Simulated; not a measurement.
# Li2N2O6, a composed functional: a self-consistent calculation at fixed positions

Program: an electronic-structure code (development build), plane waves with its own PAW datasets. The cell is a slab in vacuum. It was generated, and needn't be a real material.

## Input

Lengths are in Å, energies in eV and positions fractional. Keys for the starting density, mixing and convergence are left out.

```yaml
crystal:
  lattice:
    - [4.719826, 0.0, 0.0]
    - [0.001318, 5.795726, 0.0]
    - [0.0, 0.0, 18.98313285]
  atoms:
    - { symbol: Li, position: [0.65603, 0.244576, 0.54725808] }
    - { symbol: Li, position: [0.139569, 0.740941, 0.54520165] }
    - { symbol: "N", position: [0.626319, 0.809555, 0.44896876] }
    - { symbol: "N", position: [0.100292, 0.34654, 0.45309722] }
    - { symbol: O, position: [0.376724, 0.971483, 0.54559942] }
    - { symbol: O, position: [0.117586, 0.798312, 0.44776592] }
    - { symbol: O, position: [0.940283, 0.977722, 0.55223408] }
    - { symbol: O, position: [0.871051, 0.470451, 0.54374144] }
    - { symbol: O, position: [0.638937, 0.314311, 0.44961524] }
    - { symbol: O, position: [0.425776, 0.475229, 0.54944104] }
kpoints:
  mp_grid: { grid: [4, 3, 1], shift: [0.5, 0.5, 0.0] }
magnetization:
  spin_polarized: false
scf:
  occupations: { method: fermi_dirac }
  lower_state_search: "off"
hamiltonian:
  pseudopotentials: { kind: paw }
  xc: { exchange: r2scan, correlation: pbe }
efield:
  axis: 3
  dipole_correction: true
  amplitude: 0.08
basis:
  ecutwfc: 500
```

## Result

- Free energy: -4553.3665 eV per cell, -455.3367 eV per atom (its zero depends on the PAW datasets)
- Energy extrapolated to zero smearing: -4553.1742 eV per cell
- Valence electrons: 52
- k-points at the start of the run: 6
- Spin: not polarised

Electrons near each atom are the smooth valence density's integral over a sphere (radii in Å: Li 1.40, N 1.02, O 0.95). The spheres may overlap, only waves up to 11 Å⁻¹ are summed, and the values aren't ionic charges.

| Atom | Electrons |
|---|---|
| Li 1 | 5.09 |
| Li 2 | 5.06 |
| N 3 | 3.88 |
| N 4 | 3.91 |
| O 5 | 5.25 |
| O 6 | 5.16 |
| O 7 | 5.28 |
| O 8 | 5.28 |
| O 9 | 5.16 |
| O 10 | 5.27 |

Long-wave Fourier components of the smooth valence density, as the integral over the cell of the density times exp(-iG·r), in electrons:

| h k l | d, Å | Re | Im |
|---|---|---|---|
| 0 0 1 | 18.983 | -49.1 | 1.92 |
| 0 0 2 | 9.492 | 40.9 | -3.70 |
| 0 0 3 | 6.328 | -28.9 | 5.20 |
| 0 1 0 | 5.796 | -1.41 | 0.57 |
| 0 1 1 | 5.543 | 1.81 | 0.02 |
| 0 1 -1 | 5.543 | 1.00 | -0.99 |
| 0 1 2 | 4.947 | -2.08 | -0.66 |
| 0 1 -2 | 4.947 | -0.66 | 1.17 |
| 0 0 4 | 4.746 | 15.1 | -6.29 |
| 1 0 0 | 4.720 | 1.20 | 0.79 |
| 1 0 1 | 4.580 | -0.75 | -0.90 |
| 1 0 -1 | 4.580 | -1.51 | -0.58 |
| 0 1 3 | 4.274 | 2.14 | 1.20 |
| 0 1 -3 | 4.274 | 0.43 | -1.10 |

This state isn't known to be the ground state.
